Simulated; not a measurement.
# Cu2F4, LDA +U: a self-consistent calculation at fixed positions

Program: an electronic-structure code (development build), plane waves with its own PAW datasets. The cell is a known structure type with other elements put in, at an estimated volume. It was generated, and needn't be a real material.

## Input

Lengths are in Å, energies in eV and positions fractional. Keys for the starting density, mixing and convergence are left out.

```yaml
crystal:
  lattice:
    - [4.78569807, 0.0, 0.0]
    - [0.0, 4.78569807, 0.0]
    - [0.0, 0.0, 3.14588665]
  atoms:
    - { symbol: Cu, position: [0.0, 0.0, 0.0], spin: 1.0 }
    - { symbol: Cu, position: [0.5, 0.5, 0.5], spin: -1.0 }
    - { symbol: F, position: [0.304, 0.304, 0.0] }
    - { symbol: F, position: [0.696, 0.696, 0.0] }
    - { symbol: F, position: [0.804, 0.196, 0.5] }
    - { symbol: F, position: [0.196, 0.804, 0.5] }
kpoints:
  mp_grid: { grid: [4, 4, 6], shift: [0.0, 0.0, 0.0] }
magnetization:
  spin_polarized: true
scf:
  occupations: { method: fermi_dirac, width: 0.0406 }
hamiltonian:
  pseudopotentials: { kind: paw }
  xc: lda
  hubbard:
    projectors: all-electron-ortho-atomic
    sites: [{ species: Cu, l: d, u_eff: 5.32 }]
basis:
  ecutwfc: 420
```

## Result

- Free energy: -16281.6495 eV per cell, -2713.6082 eV per atom (its zero depends on the PAW datasets)
- Energy extrapolated to zero smearing: -16281.6495 eV per cell
- Valence electrons: 66
- k-points at the start of the run: 28
- Spin: collinear
- Total spin moment of the cell: about 0.0 μB

Electrons near each atom are the smooth valence density's integral over a sphere (radii in Å: Cu 1.40, F 0.96). The spheres may overlap, only waves up to 11 Å⁻¹ are summed, and the values aren't ionic charges. The spin moments are the program's own, from other spheres that don't overlap.

| Atom | Electrons | Spin moment, μB |
|---|---|---|
| Cu 1 | 18.49 | 0.77 |
| Cu 2 | 18.49 | -0.77 |
| F 3 | 6.69 | 0.03 |
| F 4 | 6.69 | 0.03 |
| F 5 | 6.69 | -0.03 |
| F 6 | 6.69 | -0.03 |

Long-wave Fourier components of the smooth valence density, as its integral over the cell times exp(-iG·r), in electrons:

| h k l | d, Å | Re | Im |
|---|---|---|---|
| 1 1 0 | 3.384 | 32.6 | 0.00 |
| 1 -1 0 | 3.384 | 32.6 | 0.00 |
| 0 1 1 | 2.629 | 20.3 | 0.00 |
| 0 1 -1 | 2.629 | 20.3 | 0.00 |
| 1 0 1 | 2.629 | 20.3 | 0.00 |
| 1 0 -1 | 2.629 | 20.3 | 0.00 |
| 0 2 0 | 2.393 | 11.1 | 0.00 |
| 2 0 0 | 2.393 | 11.1 | 0.00 |
| 1 1 1 | 2.304 | -16.1 | 0.00 |
| 1 1 -1 | 2.304 | -16.1 | 0.00 |
| 1 -1 1 | 2.304 | 16.1 | 0.00 |
| 1 -1 -1 | 2.304 | 16.1 | 0.00 |
| 1 2 0 | 2.140 | 10.2 | 0.00 |
| 1 -2 0 | 2.140 | -10.2 | 0.00 |

This state isn't known to be the ground state.
